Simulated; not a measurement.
# Mg2Na2O6C2, r2SCAN: a self-consistent calculation at fixed positions

Program: an electronic-structure code (development build), plane waves with its own PAW datasets. The cell is a known structure type with other elements put in, at an estimated volume, with no exact symmetry. It was generated, and needn't be a real material.

## Input

Lengths are in Å, energies in eV and positions fractional. Keys for the starting density, mixing and convergence are left out.

```yaml
crystal:
  lattice:
    - [5.0718412, -0.08606933, -0.11095763]
    - [2.61146819, -4.45470376, -0.08832781]
    - [1.06261531, -0.05666507, -5.53450573]
  atoms:
    - { symbol: Mg, position: [0.985932, 0.004513, 0.002059] }
    - { symbol: Mg, position: [0.986622, 0.011774, 0.501556] }
    - { symbol: Na, position: [0.304794, 0.353356, 0.770292] }
    - { symbol: Na, position: [0.703678, 0.678627, 0.231774] }
    - { symbol: O, position: [0.840491, 0.800666, 0.780333] }
    - { symbol: O, position: [0.364489, 0.794857, 0.711349] }
    - { symbol: O, position: [0.178586, 0.174072, 0.215716] }
    - { symbol: O, position: [0.617654, 0.159299, 0.295836] }
    - { symbol: O, position: [0.852048, 0.322058, 0.751902] }
    - { symbol: O, position: [0.197954, 0.616222, 0.260399] }
    - { symbol: C, position: [0.673849, 0.652399, 0.731552] }
    - { symbol: C, position: [0.346823, 0.355067, 0.239003] }
kpoints:
  mp_grid: { grid: [4, 4, 3], shift: [0.5, 0.0, 0.5] }
magnetization:
  spin_polarized: false
scf:
  occupations: { method: fermi_dirac }
  lower_state_search: "off"
hamiltonian:
  pseudopotentials: { kind: paw }
  xc: r2scan
basis:
  ecutwfc: 500
```

## Result

- Free energy: -10746.1780 eV per cell, -895.5148 eV per atom (its zero depends on the PAW datasets)
- Energy extrapolated to zero smearing: -10746.0899 eV per cell
- Valence electrons: 82
- k-points at the start of the run: 24
- Spin: not polarised

Electrons near each atom are the smooth valence density's integral over a sphere (radii in Å: Mg 1.40, Na 1.40, O 0.95, C 1.06). The spheres may overlap, only waves up to 11 Å⁻¹ are summed, and the values aren't ionic charges.

| Atom | Electrons |
|---|---|
| Mg 1 | 9.53 |
| Mg 2 | 9.60 |
| Na 3 | 8.40 |
| Na 4 | 8.39 |
| O 5 | 5.82 |
| O 6 | 5.91 |
| O 7 | 5.76 |
| O 8 | 6.03 |
| O 9 | 5.88 |
| O 10 | 6.21 |
| C 11 | 4.69 |
| C 12 | 5.84 |

Long-wave Fourier components of the smooth valence density, as its integral over the cell times exp(-iG·r), in electrons:

| h k l | d, Å | Re | Im |
|---|---|---|---|
| 0 0 1 | 5.510 | 0.80 | 0.21 |
| 0 1 0 | 4.409 | 7.26 | -0.27 |
| 1 1 0 | 4.380 | 6.00 | 2.64 |
| 1 0 0 | 4.266 | 11.2 | 0.33 |
| 1 1 1 | 3.802 | 0.71 | 3.33 |
| 1 0 1 | 3.699 | 1.04 | 1.76 |
| 0 1 1 | 3.466 | -2.52 | -2.05 |
| 0 1 -1 | 3.420 | 0.65 | 1.12 |
| 1 1 -1 | 3.147 | -6.05 | -2.54 |
| 1 0 -1 | 3.121 | 2.40 | -2.42 |
| 0 0 2 | 2.755 | -25.9 | -0.13 |
| 1 1 2 | 2.564 | 11.8 | -1.17 |
| 1 2 0 | 2.563 | 20.4 | -3.40 |
| 1 0 2 | 2.523 | 13.8 | 1.94 |

This state isn't known to be the ground state.
